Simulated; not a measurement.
# Ca, a composed functional: a self-consistent calculation at fixed positions

Program: an electronic-structure code (development build), plane waves with its own PAW datasets. The system is an isolated atom, molecule or cluster in a periodic box.

## Input

Lengths are in Å, energies in eV and positions fractional. Keys for the starting density, mixing and convergence are left out.

```yaml
crystal:
  lattice:
    - [11.853796, 0.0, 0.0]
    - [0.0, 9.170231, 0.0]
    - [0.0, 0.0, 11.515031]
  atoms:
    - { symbol: Ca, position: [0.77067, 0.293878, 0.116984] }
kpoints:
  mp_grid: { grid: [1, 1, 1], shift: [0.0, 0.0, 0.0] }
magnetization:
  spin_polarized: false
scf:
  occupations: { method: fermi_dirac }
  lower_state_search: "off"
hamiltonian:
  pseudopotentials: { kind: paw }
  xc: { exchange: { b88: 0.89, rpbe: 0.11 }, correlation: vwn5 }
basis:
  ecutwfc: 420
```

## Result

- Free energy: -1841.8997 eV per cell, -1841.8997 eV per atom (its zero depends on the PAW datasets)
- Energy extrapolated to zero smearing: -1841.8990 eV per cell
- Valence electrons: 10
- k-points at the start of the run: 1
- Spin: not polarised

Electrons near each atom are the smooth valence density's integral over a sphere (radii in Å: Ca 1.40). The spheres may overlap, only waves up to 11 Å⁻¹ are summed, and the values aren't ionic charges.

| Atom | Electrons |
|---|---|
| Ca 1 | 8.21 |

Long-wave Fourier components of the smooth valence density, as its integral over the cell times exp(-iG·r), in electrons:

| h k l | d, Å | Re | Im |
|---|---|---|---|
| 1 0 0 | 11.854 | 1.22 | 9.31 |
| 0 0 1 | 11.515 | 6.94 | -6.27 |
| 0 1 0 | 9.170 | -2.45 | -8.67 |
| 1 0 1 | 8.259 | 6.73 | 5.74 |
| 1 0 -1 | 8.259 | -5.03 | 7.27 |
| 1 1 0 | 7.253 | 7.85 | -3.37 |
| 1 -1 0 | 7.253 | -8.46 | -1.24 |
| 0 1 1 | 7.173 | -7.22 | -4.53 |
| 0 1 -1 | 7.173 | 3.78 | -7.64 |
| 1 1 1 | 6.137 | 3.39 | -7.38 |
| 1 1 -1 | 6.137 | 7.69 | 2.63 |
| 1 -1 1 | 6.137 | -6.75 | 4.52 |
| 1 -1 -1 | 6.137 | -5.17 | -6.26 |
| 2 0 0 | 5.927 | -7.77 | 2.07 |

This state isn't known to be the ground state.
